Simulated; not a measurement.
# Nb4O5FK, PBE: a self-consistent calculation at fixed positions

Program: an electronic-structure code (development build), plane waves with its own PAW datasets. The cell is strained, with displaced atoms. It was generated, and needn't be a real material.

## Input

Lengths are in Å, energies in eV and positions fractional. Keys for the starting density, mixing and convergence are left out.

```yaml
crystal:
  lattice:
    - [4.153543, 0.037964, -0.000916]
    - [0.037964, 4.125262, -0.041356]
    - [-0.001847, -0.083379, 8.323341]
  atoms:
    - { symbol: Nb, position: [0.50546, 0.005796, 0.99813] }
    - { symbol: Nb, position: [0.996067, 0.507716, 0.999686] }
    - { symbol: O, position: [0.995004, 0.009293, 0.000131] }
    - { symbol: Nb, position: [0.499006, 0.490092, 0.232212] }
    - { symbol: Nb, position: [0.502491, 0.499361, 0.765375] }
    - { symbol: F, position: [0.508708, 0.509738, 0.506252] }
    - { symbol: O, position: [0.002317, 0.495347, 0.252904] }
    - { symbol: O, position: [0.490353, 0.007808, 0.25547] }
    - { symbol: O, position: [0.001179, 0.495843, 0.753] }
    - { symbol: O, position: [0.500537, 0.987673, 0.747299] }
    - { symbol: K, position: [0.003205, 0.012988, 0.495509] }
kpoints:
  mp_grid: { grid: [4, 5, 2], shift: [0.5, 0.0, 0.5] }
magnetization:
  spin_polarized: false
scf:
  occupations: { method: fermi_dirac }
  lower_state_search: "off"
hamiltonian:
  pseudopotentials: { kind: paw }
  xc: pbe
basis:
  ecutwfc: 420
```

## Result

- Free energy: -23402.6185 eV per cell, -2127.5108 eV per atom (its zero depends on the PAW datasets)
- Energy extrapolated to zero smearing: -23402.5846 eV per cell
- Valence electrons: 98
- k-points at the start of the run: 20
- Spin: not polarised

Electrons near each atom are the smooth valence density's integral over a sphere (radii in Å: Nb 1.40, O 0.95, F 0.96, K 1.40). The spheres may overlap, only waves up to 11 Å⁻¹ are summed, and the values aren't ionic charges.

| Atom | Electrons |
|---|---|
| Nb 1 | 11.90 |
| Nb 2 | 11.94 |
| O 3 | 5.85 |
| Nb 4 | 11.69 |
| Nb 5 | 11.73 |
| F 6 | 6.73 |
| O 7 | 5.74 |
| O 8 | 5.74 |
| O 9 | 5.76 |
| O 10 | 5.76 |
| K 11 | 7.85 |

Long-wave Fourier components of the smooth valence density, as the integral over the cell of the density times exp(-iG·r), in electrons:

| h k l | d, Å | Re | Im |
|---|---|---|---|
| 0 0 1 | 8.322 | 16.6 | 0.21 |
| 0 0 2 | 4.161 | -2.24 | 0.42 |
| 1 0 0 | 4.153 | -12.7 | 0.59 |
| 0 1 0 | 4.124 | -12.7 | -1.06 |
| 0 1 -1 | 3.725 | 3.77 | 0.23 |
| 1 0 -1 | 3.716 | 3.67 | 0.99 |
| 1 0 1 | 3.716 | 2.55 | -0.05 |
| 0 1 1 | 3.666 | 1.45 | -0.50 |
| 0 1 -2 | 2.959 | 16.6 | -0.55 |
| 1 1 0 | 2.954 | -2.86 | -0.78 |
| 1 0 -2 | 2.940 | 16.4 | 0.09 |
| 1 0 2 | 2.939 | 16.4 | 1.98 |
| 0 1 2 | 2.900 | 16.2 | 1.14 |
| 1 -1 0 | 2.900 | -2.73 | -0.05 |

This state isn't known to be the ground state.
